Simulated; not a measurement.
# Ca4Al8, r2SCAN: a self-consistent calculation at fixed positions

Program: an electronic-structure code (development build), plane waves with its own PAW datasets. The cell is a slab in vacuum. It was generated, and needn't be a real material.

## Input

Lengths are in Å, energies in eV and positions fractional. Keys for the starting density, mixing and convergence are left out.

```yaml
crystal:
  lattice:
    - [5.668747, 0.0, 0.0]
    - [-0.078686, 5.679486, 0.0]
    - [0.0, 0.0, 23.91512015]
  atoms:
    - { symbol: Ca, position: [0.734218, 0.616799, 0.4749757] }
    - { symbol: Ca, position: [0.203369, 0.04653, 0.64457632] }
    - { symbol: Ca, position: [0.675461, 0.129295, 0.39614593] }
    - { symbol: Ca, position: [0.199236, 0.560866, 0.55398246] }
    - { symbol: Al, position: [0.196502, 0.834272, 0.41981971] }
    - { symbol: Al, position: [0.671336, 0.214514, 0.60995888] }
    - { symbol: Al, position: [0.950032, 0.564506, 0.35542368] }
    - { symbol: Al, position: [0.468972, 0.0275, 0.52198062] }
    - { symbol: Al, position: [0.443996, 0.592803, 0.36222772] }
    - { symbol: Al, position: [0.92308, 0.014622, 0.52673316] }
    - { symbol: Al, position: [0.18241, 0.345473, 0.43094472] }
    - { symbol: Al, position: [0.757628, 0.798929, 0.59920964] }
kpoints:
  mp_grid: { grid: [3, 3, 1], shift: [0.0, 0.5, 0.0] }
magnetization:
  spin_polarized: false
scf:
  occupations: { method: cold, width: 0.0719 }
  lower_state_search: "off"
hamiltonian:
  pseudopotentials: { kind: paw }
  xc: r2scan
efield:
  axis: 3
  dipole_correction: true
  amplitude: 0.27
basis:
  ecutwfc: 500
```

## Result

- Free energy: -11607.2796 eV per cell, -967.2733 eV per atom (its zero depends on the PAW datasets)
- Energy extrapolated to zero smearing: -11607.2784 eV per cell
- Valence electrons: 64
- k-points at the start of the run: 5
- Spin: not polarised

Electrons near each atom are the smooth valence density's integral over a sphere (radii in Å: Ca 1.40, Al 1.40). The spheres may overlap, only waves up to 11 Å⁻¹ are summed, and the values aren't ionic charges.

| Atom | Electrons |
|---|---|
| Ca 1 | 8.57 |
| Ca 2 | 8.40 |
| Ca 3 | 8.45 |
| Ca 4 | 8.46 |
| Al 5 | 2.10 |
| Al 6 | 2.06 |
| Al 7 | 1.98 |
| Al 8 | 2.06 |
| Al 9 | 2.04 |
| Al 10 | 2.21 |
| Al 11 | 2.08 |
| Al 12 | 2.20 |

Long-wave Fourier components of the smooth valence density, as the integral over the cell of the density times exp(-iG·r), in electrons:

| h k l | d, Å | Re | Im |
|---|---|---|---|
| 0 0 1 | 23.915 | -52.4 | 0.69 |
| 0 0 2 | 11.958 | 25.4 | -0.28 |
| 0 0 3 | 7.972 | -0.25 | -1.35 |
| 0 0 4 | 5.979 | -11.1 | 2.79 |
| 0 1 0 | 5.679 | 1.09 | 1.66 |
| 1 0 0 | 5.668 | 0.84 | 0.65 |
| 0 1 1 | 5.526 | 1.28 | 2.00 |
| 0 1 -1 | 5.526 | 1.65 | -7.65 |
| 1 0 1 | 5.515 | 9.35 | 1.77 |
| 1 0 -1 | 5.515 | -10.5 | -5.62 |
| 0 1 2 | 5.130 | -5.85 | 1.33 |
| 0 1 -2 | 5.130 | -8.80 | 9.92 |
| 1 0 2 | 5.122 | -14.5 | -1.10 |
| 1 0 -2 | 5.122 | 14.7 | 10.0 |

This state isn't known to be the ground state.
